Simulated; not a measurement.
# Be2K2F8Pb, PBE: a self-consistent calculation at fixed positions

Program: an electronic-structure code (development build), plane waves with its own PAW datasets. The cell is strained, with displaced atoms. It was generated, and needn't be a real material.

## Input

Lengths are in Å, energies in eV and positions fractional. Keys for the starting density, mixing and convergence are left out.

```yaml
crystal:
  lattice:
    - [5.524659, 0.048073, -0.034107]
    - [-2.720697, 4.898756, 0.01579]
    - [-2.791177, 1.615064, 7.031197]
  atoms:
    - { symbol: Be, position: [0.405037, 0.562896, 0.222783] }
    - { symbol: Be, position: [0.590262, 0.412847, 0.778434] }
    - { symbol: K, position: [0.174032, 0.758314, 0.618095] }
    - { symbol: K, position: [0.796338, 0.207765, 0.386451] }
    - { symbol: F, position: [0.327188, 0.688437, 0.985155] }
    - { symbol: F, position: [0.6783, 0.33083, 0.010717] }
    - { symbol: Pb, position: [0.993681, 0.015254, 0.006274] }
    - { symbol: F, position: [0.281912, 0.706543, 0.304229] }
    - { symbol: F, position: [0.284024, 0.272327, 0.315215] }
    - { symbol: F, position: [0.733236, 0.721669, 0.299653] }
    - { symbol: F, position: [0.707281, 0.249752, 0.720306] }
    - { symbol: F, position: [0.2523, 0.294114, 0.697482] }
    - { symbol: F, position: [0.724353, 0.756273, 0.687063] }
kpoints:
  mp_grid: { grid: [4, 4, 3], shift: [0.0, 0.0, 0.0] }
magnetization:
  spin_polarized: false
scf:
  occupations: { method: fermi_dirac }
  lower_state_search: "off"
hamiltonian:
  pseudopotentials: { kind: paw }
  xc: pbe
basis:
  ecutwfc: 420
```

## Result

- Free energy: -21649.7906 eV per cell, -1665.3685 eV per atom (its zero depends on the PAW datasets)
- Energy extrapolated to zero smearing: -21649.7906 eV per cell
- Valence electrons: 92
- k-points at the start of the run: 26
- Spin: not polarised

Electrons near each atom are the smooth valence density's integral over a sphere (radii in Å: Be 1.31, K 1.40, F 0.96, Pb 1.40). The spheres may overlap, only waves up to 11 Å⁻¹ are summed, and the values aren't ionic charges.

| Atom | Electrons |
|---|---|
| Be 1 | 5.40 |
| Be 2 | 4.51 |
| K 3 | 7.84 |
| K 4 | 7.84 |
| F 5 | 6.70 |
| F 6 | 6.72 |
| Pb 7 | 11.59 |
| F 8 | 6.73 |
| F 9 | 6.78 |
| F 10 | 6.74 |
| F 11 | 6.74 |
| F 12 | 6.73 |
| F 13 | 6.71 |

Long-wave Fourier components of the smooth valence density, as its integral over the cell times exp(-iG·r), in electrons:

| h k l | d, Å | Re | Im |
|---|---|---|---|
| 0 0 1 | 7.014 | 1.13 | 0.14 |
| 0 1 0 | 4.793 | -0.34 | -0.49 |
| 1 0 0 | 4.718 | 1.58 | 0.83 |
| 1 -1 -1 | 4.674 | -1.28 | 1.19 |
| 0 1 1 | 4.458 | 7.70 | -0.58 |
| 1 0 -1 | 4.425 | 5.46 | 0.46 |
| 1 -1 0 | 4.337 | 4.80 | 4.32 |
| 0 1 -1 | 3.595 | -0.03 | -2.20 |
| 1 -1 -2 | 3.557 | -1.63 | 0.92 |
| 1 0 1 | 3.548 | -1.83 | 1.73 |
| 0 0 2 | 3.507 | -7.62 | 1.14 |
| 0 1 2 | 3.198 | 12.5 | -0.97 |
| 1 0 -2 | 3.197 | 9.84 | 2.21 |
| 1 -1 1 | 3.143 | 6.90 | -2.11 |

This state isn't known to be the ground state.
